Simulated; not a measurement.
# Si4Cu4Tb3, a composed functional: a self-consistent calculation at fixed positions

Program: an electronic-structure code (development build), plane waves with its own PAW datasets. The cell is strained, with displaced atoms. It was generated, and needn't be a real material.

## Input

Lengths are in Å, energies in eV and positions fractional. Keys for the starting density, mixing and convergence are left out.

```yaml
crystal:
  lattice:
    - [-0.029318, 0.008262, 4.160357]
    - [-0.013355, -6.627421, -0.01308]
    - [6.981955, 3.323581, -2.1223]
  atoms:
    - { symbol: Si, position: [0.196555, 0.694188, 0.412621] }
    - { symbol: Si, position: [0.763101, 0.287282, 0.569596] }
    - { symbol: Cu, position: [0.361216, 0.143536, 0.689362] }
    - { symbol: Cu, position: [0.663907, 0.853687, 0.327923] }
    - { symbol: Cu, position: [0.355106, 0.508111, 0.678656] }
    - { symbol: Cu, position: [0.675166, 0.467192, 0.338057] }
    - { symbol: Si, position: [0.510732, 0.858443, 0.009486] }
    - { symbol: Si, position: [0.491895, 0.160761, 0.998019] }
    - { symbol: Tb, position: [0.125752, 0.121797, 0.236113] }
    - { symbol: Tb, position: [0.898106, 0.844567, 0.769575] }
    - { symbol: Tb, position: [0.033929, 0.489732, 0.991397] }
kpoints:
  mp_grid: { grid: [5, 3, 3], shift: [0.0, 0.0, 0.5] }
magnetization:
  spin_polarized: false
scf:
  occupations: { method: fermi_dirac }
  lower_state_search: "off"
hamiltonian:
  pseudopotentials: { kind: paw }
  xc: { exchange: pbe, correlation: pbe }
basis:
  ecutwfc: 420
```

## Result

- Free energy: -58864.3994 eV per cell, -5351.3090 eV per atom (its zero depends on the PAW datasets)
- Energy extrapolated to zero smearing: -58863.1893 eV per cell
- Valence electrons: 149
- k-points at the start of the run: 23
- Spin: not polarised

Electrons near each atom are the smooth valence density's integral over a sphere (radii in Å: Si 1.40, Cu 1.40, Tb 1.40). The spheres may overlap, only waves up to 11 Å⁻¹ are summed, and the values aren't ionic charges.

| Atom | Electrons |
|---|---|
| Si 1 | 3.28 |
| Si 2 | 3.39 |
| Cu 3 | 18.61 |
| Cu 4 | 18.58 |
| Cu 5 | 18.69 |
| Cu 6 | 18.69 |
| Si 7 | 3.92 |
| Si 8 | 3.86 |
| Tb 9 | 17.01 |
| Tb 10 | 17.01 |
| Tb 11 | 16.88 |

Long-wave Fourier components of the smooth valence density, as its integral over the cell times exp(-iG·r), in electrons:

| h k l | d, Å | Re | Im |
|---|---|---|---|
| 0 0 1 | 6.960 | -11.0 | 2.11 |
| 0 1 -1 | 5.993 | -0.97 | 3.59 |
| 0 1 0 | 5.974 | -6.77 | -1.66 |
| 1 0 -1 | 4.001 | -0.58 | -3.83 |
| 1 0 0 | 3.971 | -4.50 | -1.30 |
| 0 1 -2 | 3.808 | -1.87 | 1.89 |
| 0 1 1 | 3.794 | -1.17 | -3.55 |
| 1 -1 0 | 3.530 | 29.6 | -4.44 |
| 1 1 -1 | 3.517 | 31.2 | 3.74 |
| 0 0 2 | 3.480 | -44.0 | 6.26 |
| 0 2 -1 | 3.314 | -6.17 | 0.72 |
| 1 -1 -1 | 3.160 | -24.0 | 2.92 |
| 1 1 -2 | 3.157 | -14.9 | 1.83 |
| 1 -1 1 | 3.136 | -11.6 | 5.17 |

This state isn't known to be the ground state.
